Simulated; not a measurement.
# YbGe2Au2, PBEsol: a self-consistent calculation at fixed positions

Program: an electronic-structure code (development build), plane waves with its own PAW datasets. The cell is a known structure type with other elements put in, then strained and with its atoms displaced. It was generated, and needn't be a real material.

## Input

Lengths are in Å, energies in eV and positions fractional. Keys for the starting density, mixing and convergence are left out.

```yaml
crystal:
  lattice:
    - [-0.032148, 4.35484, 0.008349]
    - [4.328363, -0.032148, 0.004948]
    - [2.14218, 2.151345, -5.20537]
  atoms:
    - { symbol: Yb, position: [0.988283, 0.008081, 0.019135] }
    - { symbol: Ge, position: [0.391167, 0.397494, 0.224125] }
    - { symbol: Ge, position: [0.626908, 0.605442, 0.768011] }
    - { symbol: Au, position: [0.724068, 0.255564, 0.492391] }
    - { symbol: Au, position: [0.294603, 0.780603, 0.506509] }
kpoints:
  mp_grid: { grid: [5, 5, 4], shift: [0.5, 0.5, 0.5] }
magnetization:
  spin_polarized: false
scf:
  occupations: { method: fermi_dirac }
  lower_state_search: "off"
hamiltonian:
  pseudopotentials: { kind: paw }
  xc: pbesol
basis:
  ecutwfc: 420
```

## Result

- Free energy: -48199.8138 eV per cell, -9639.9628 eV per atom (its zero depends on the PAW datasets)
- Energy extrapolated to zero smearing: -48199.7506 eV per cell
- Valence electrons: 90
- k-points at the start of the run: 50
- Spin: not polarised

Electrons near each atom are the smooth valence density's integral over a sphere (radii in Å: Yb 1.40, Ge 1.40, Au 1.40). The spheres may overlap, only waves up to 11 Å⁻¹ are summed, and the values aren't ionic charges.

| Atom | Electrons |
|---|---|
| Yb 1 | 21.97 |
| Ge 2 | 13.22 |
| Ge 3 | 13.22 |
| Au 4 | 18.04 |
| Au 5 | 18.04 |

Long-wave Fourier components of the smooth valence density, as its integral over the cell times exp(-iG·r), in electrons:

| h k l | d, Å | Re | Im |
|---|---|---|---|
| 0 0 1 | 5.212 | -8.15 | -2.51 |
| 1 0 0 | 4.024 | -3.82 | 2.71 |
| 1 0 1 | 4.013 | 9.29 | -0.74 |
| 0 1 0 | 4.000 | 3.45 | -1.05 |
| 0 1 1 | 3.994 | -0.68 | -3.08 |
| 1 -1 0 | 3.093 | 12.4 | -0.16 |
| 1 1 1 | 3.047 | 13.9 | 1.36 |
| 1 0 -1 | 2.721 | 29.1 | 1.91 |
| 0 1 -1 | 2.713 | 23.6 | 0.85 |
| 1 0 2 | 2.711 | 18.2 | -2.30 |
| 0 1 2 | 2.706 | 29.1 | -4.37 |
| 1 -1 -1 | 2.661 | 36.3 | 4.69 |
| 1 -1 1 | 2.658 | 39.6 | 1.17 |
| 1 1 0 | 2.636 | 37.6 | -3.24 |

This state isn't known to be the ground state.
